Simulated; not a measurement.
# SnLaRh3, a composed functional: a self-consistent calculation at fixed positions

Program: an electronic-structure code (development build), plane waves with its own PAW datasets. The cell is a known structure type with other elements put in, at an estimated volume. It was generated, and needn't be a real material.

## Input

Lengths are in Å, energies in eV and positions fractional. Keys for the starting density, mixing and convergence are left out.

```yaml
crystal:
  lattice:
    - [4.516955, 0.0, 0.0]
    - [0.0, 4.516955, 0.0]
    - [0.0, 0.0, 4.516955]
  atoms:
    - { symbol: Sn, position: [0.5, 0.5, 0.5] }
    - { symbol: La, position: [0.0, 0.0, 0.0] }
    - { symbol: Rh, position: [0.0, 0.5, 0.5] }
    - { symbol: Rh, position: [0.5, 0.0, 0.5] }
    - { symbol: Rh, position: [0.5, 0.5, 0.0] }
kpoints:
  mp_grid: { grid: [4, 4, 4], shift: [0.5, 0.5, 0.5] }
magnetization:
  spin_polarized: false
scf:
  occupations: { method: fermi_dirac }
  lower_state_search: "off"
hamiltonian:
  pseudopotentials: { kind: paw }
  xc:
    exchange: { pbe: { weight: 1.0, kappa: 0.616, mu: 0.1832 } }
    correlation: pbe
basis:
  ecutwfc: 420
```

## Result

- Free energy: -31315.2970 eV per cell, -6263.0594 eV per atom (its zero depends on the PAW datasets)
- Energy extrapolated to zero smearing: -31315.2792 eV per cell
- Valence electrons: 76
- k-points at the start of the run: 4
- Spin: not polarised

Electrons near each atom are the smooth valence density's integral over a sphere (radii in Å: Sn 1.40, La 1.40, Rh 1.40). The spheres may overlap, only waves up to 11 Å⁻¹ are summed, and the values aren't ionic charges.

| Atom | Electrons |
|---|---|
| Sn 1 | 13.94 |
| La 2 | 8.18 |
| Rh 3 | 16.64 |
| Rh 4 | 16.64 |
| Rh 5 | 16.64 |

Long-wave Fourier components of the smooth valence density, as its integral over the cell times exp(-iG·r), in electrons:

| h k l | d, Å | Re | Im |
|---|---|---|---|
| 0 0 1 | 4.517 | -17.7 | 0.00 |
| 0 1 0 | 4.517 | -17.7 | 0.00 |
| 1 0 0 | 4.517 | -17.7 | 0.00 |
| 0 1 1 | 3.194 | 1.65 | 0.00 |
| 0 1 -1 | 3.194 | 1.65 | 0.00 |
| 1 0 1 | 3.194 | 1.65 | 0.00 |
| 1 0 -1 | 3.194 | 1.65 | 0.00 |
| 1 1 0 | 3.194 | 1.65 | 0.00 |
| 1 -1 0 | 3.194 | 1.65 | 0.00 |
| 1 1 1 | 2.608 | 24.1 | 0.00 |
| 1 1 -1 | 2.608 | 24.1 | 0.00 |
| 1 -1 1 | 2.608 | 24.1 | 0.00 |
| 1 -1 -1 | 2.608 | 24.1 | 0.00 |
| 0 0 2 | 2.259 | 32.1 | 0.00 |

This state isn't known to be the ground state.
